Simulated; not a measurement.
# YBi, a composed functional: a self-consistent calculation at fixed positions

Program: an electronic-structure code (development build), plane waves with its own PAW datasets. The cell is a known structure type with other elements put in, at an estimated volume. It was generated, and needn't be a real material.

## Input

Lengths are in Å, energies in eV and positions fractional. Keys for the starting density, mixing and convergence are left out.

```yaml
crystal:
  lattice:
    - [3.748262, 0.0, 0.0]
    - [0.0, 3.748262, 0.0]
    - [0.0, 0.0, 3.748262]
  atoms:
    - { symbol: "Y", position: [0.5, 0.5, 0.5] }
    - { symbol: Bi, position: [0.0, 0.0, 0.0] }
kpoints:
  mp_grid: { grid: [5, 5, 5], shift: [0.5, 0.5, 0.5] }
magnetization:
  spin_polarized: false
scf:
  occupations: { method: fermi_dirac }
  lower_state_search: "off"
hamiltonian:
  pseudopotentials: { kind: paw }
  xc:
    exchange: { pbe: { weight: 1.0, kappa: 1.115, mu: 0.2414 } }
    correlation: lyp
basis:
  ecutwfc: 420
```

## Result

- Free energy: -16294.4386 eV per cell, -8147.2193 eV per atom (its zero depends on the PAW datasets)
- Energy extrapolated to zero smearing: -16294.4035 eV per cell
- Valence electrons: 26
- k-points at the start of the run: 10
- Spin: not polarised

Electrons near each atom are the smooth valence density's integral over a sphere (radii in Å: Y 1.40, Bi 1.40). The spheres may overlap, only waves up to 11 Å⁻¹ are summed, and the values aren't ionic charges.

| Atom | Electrons |
|---|---|
| Y 1 | 8.94 |
| Bi 2 | 13.12 |

Long-wave Fourier components of the smooth valence density, as the integral over the cell of the density times exp(-iG·r), in electrons:

| h k l | d, Å | Re | Im |
|---|---|---|---|
| 0 0 1 | 3.748 | 3.27 | 0.00 |
| 0 1 0 | 3.748 | 3.27 | 0.00 |
| 1 0 0 | 3.748 | 3.27 | 0.00 |
| 0 1 1 | 2.650 | 11.3 | 0.00 |
| 0 1 -1 | 2.650 | 11.3 | 0.00 |
| 1 0 1 | 2.650 | 11.3 | 0.00 |
| 1 0 -1 | 2.650 | 11.3 | 0.00 |
| 1 1 0 | 2.650 | 11.3 | 0.00 |
| 1 -1 0 | 2.650 | 11.3 | 0.00 |
| 1 1 1 | 2.164 | 1.60 | 0.00 |
| 1 1 -1 | 2.164 | 1.60 | 0.00 |
| 1 -1 1 | 2.164 | 1.60 | 0.00 |
| 1 -1 -1 | 2.164 | 1.60 | 0.00 |
| 0 0 2 | 1.874 | 6.16 | 0.00 |

This state isn't known to be the ground state.
